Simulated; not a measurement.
# Sn4S3, Hartree-Fock: a self-consistent calculation at fixed positions

Program: an electronic-structure code (development build), plane waves with its own PAW datasets. The cell is a crystal's, with a point defect. It was generated, and needn't be a real material.

## Input

Lengths are in Å, energies in eV and positions fractional. Keys for the starting density, mixing and convergence are left out.

```yaml
crystal:
  lattice:
    - [4.610589, -0.111075, 0.042756]
    - [-0.26968, 11.65406, -0.016588]
    - [0.036293, -0.0058, 3.982521]
  atoms:
    - { symbol: Sn, position: [0.10879, 0.13256, 0.318791] }
    - { symbol: Sn, position: [0.878504, 0.863583, 0.814223] }
    - { symbol: Sn, position: [0.659234, 0.39431, 0.666752] }
    - { symbol: Sn, position: [0.36798, 0.623062, 0.213532] }
    - { symbol: S, position: [0.485681, 0.826214, 0.201711] }
    - { symbol: S, position: [0.517442, 0.137386, 0.771203] }
    - { symbol: S, position: [0.945548, 0.662832, 0.77247] }
kpoints:
  mp_grid: { grid: [3, 1, 3], shift: [0, 0, 0] }
magnetization:
  spin_polarized: false
scf:
  occupations: { method: fermi_dirac }
hamiltonian:
  pseudopotentials: { kind: paw }
  xc: hf
total_charge: -1
basis:
  ecutwfc: 420
```

## Result

The hybrid ran on the mesh above. Its free energy and density were then corrected to a 4×2×5 mesh, by adding the change that a PBE run showed between the two meshes.

- Free energy: -26513.6483 eV per cell, -3787.6640 eV per atom (its zero depends on the PAW datasets)
- Valence electrons: 75
- k-points at the start of the run: 5
- Spin: not polarised

Electrons near each atom are the smooth valence density's integral over a sphere (radii in Å: Sn 1.40, S 1.32). The spheres may overlap, only waves up to 11 Å⁻¹ are summed, and the values aren't ionic charges.

| Atom | Electrons |
|---|---|
| Sn 1 | 11.91 |
| Sn 2 | 12.21 |
| Sn 3 | 11.92 |
| Sn 4 | 12.06 |
| S 5 | 5.57 |
| S 6 | 5.34 |
| S 7 | 5.50 |

Long-wave Fourier components of the smooth valence density, as its integral over the cell times exp(-iG·r), in electrons:

| h k l | d, Å | Re | Im |
|---|---|---|---|
| 0 1 0 | 11.644 | 0.98 | 6.77 |
| 0 2 0 | 5.822 | -5.30 | -5.34 |
| 1 0 0 | 4.606 | -1.55 | 3.35 |
| 1 -1 0 | 4.354 | 13.1 | -2.83 |
| 1 1 0 | 4.216 | 13.0 | -0.58 |
| 0 0 1 | 3.982 | -0.72 | 3.01 |
| 0 3 0 | 3.881 | -8.35 | -4.71 |
| 0 1 -1 | 3.770 | 1.27 | 12.1 |
| 0 1 1 | 3.765 | 3.68 | 10.3 |
| 1 -2 0 | 3.698 | 23.1 | 2.30 |
| 1 2 0 | 3.532 | -26.4 | -0.44 |
| 0 2 -1 | 3.290 | 21.3 | -0.27 |
| 0 2 1 | 3.283 | -25.2 | 1.83 |
| 1 0 1 | 3.040 | -23.2 | 3.59 |

This state isn't known to be the ground state.
